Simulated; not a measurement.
# Rb2Na2S2, BLYP: a self-consistent calculation at fixed positions

Program: an electronic-structure code (development build), plane waves with its own PAW datasets. The cell is strained, with displaced atoms. It was generated, and needn't be a real material.

## Input

Lengths are in Å, energies in eV and positions fractional. Keys for the starting density, mixing and convergence are left out.

```yaml
crystal:
  lattice:
    - [4.781891, 0.030213, -0.097446]
    - [0.030213, 4.679531, 0.037088]
    - [-0.156856, 0.059699, 7.610653]
  atoms:
    - { symbol: Rb, position: [0.992889, 0.517595, 0.668247] }
    - { symbol: Rb, position: [0.484022, 0.021899, 0.326737] }
    - { symbol: Na, position: [0.008156, 0.046041, 0.007398] }
    - { symbol: Na, position: [0.491862, 0.516232, 0.002786] }
    - { symbol: S, position: [0.00928, 0.473115, 0.193244] }
    - { symbol: S, position: [0.484484, 0.964254, 0.790926] }
kpoints:
  mp_grid: { grid: [4, 4, 3], shift: [0.5, 0.0, 0.5] }
magnetization:
  spin_polarized: false
scf:
  occupations: { method: methfessel_paxton, width: 0.0181 }
  lower_state_search: "off"
hamiltonian:
  pseudopotentials: { kind: paw }
  xc: blyp
basis:
  ecutwfc: 420
```

## Result

- Free energy: -11357.9369 eV per cell, -1892.9895 eV per atom (its zero depends on the PAW datasets)
- Energy extrapolated to zero smearing: -11357.9369 eV per cell
- Valence electrons: 48
- k-points at the start of the run: 24
- Spin: not polarised

Electrons near each atom are the smooth valence density's integral over a sphere (radii in Å: Rb 1.40, Na 1.40, S 1.32). The spheres may overlap, only waves up to 11 Å⁻¹ are summed, and the values aren't ionic charges.

| Atom | Electrons |
|---|---|
| Rb 1 | 7.46 |
| Rb 2 | 7.47 |
| Na 3 | 8.40 |
| Na 4 | 8.37 |
| S 5 | 5.32 |
| S 6 | 5.28 |

Long-wave Fourier components of the smooth valence density, as the integral over the cell of the density times exp(-iG·r), in electrons:

| h k l | d, Å | Re | Im |
|---|---|---|---|
| 0 0 1 | 7.605 | 12.8 | -0.45 |
| 1 0 0 | 4.779 | 0.05 | -1.88 |
| 0 1 0 | 4.679 | -0.36 | -1.32 |
| 1 0 -1 | 4.123 | 0.81 | -2.65 |
| 0 1 1 | 4.014 | -3.33 | -3.66 |
| 1 0 1 | 3.973 | -0.36 | 1.06 |
| 0 1 -1 | 3.957 | 2.30 | 1.07 |
| 0 0 2 | 3.803 | 2.32 | -1.75 |
| 1 1 0 | 3.365 | -2.41 | -3.60 |
| 1 -1 0 | 3.321 | -1.97 | 2.01 |
| 1 1 -1 | 3.098 | 15.2 | -2.86 |
| 1 -1 -1 | 3.089 | 15.6 | 4.27 |
| 1 1 1 | 3.058 | 15.9 | -3.41 |
| 1 0 -2 | 3.037 | 0.00 | 10.5 |

This state isn't known to be the ground state.
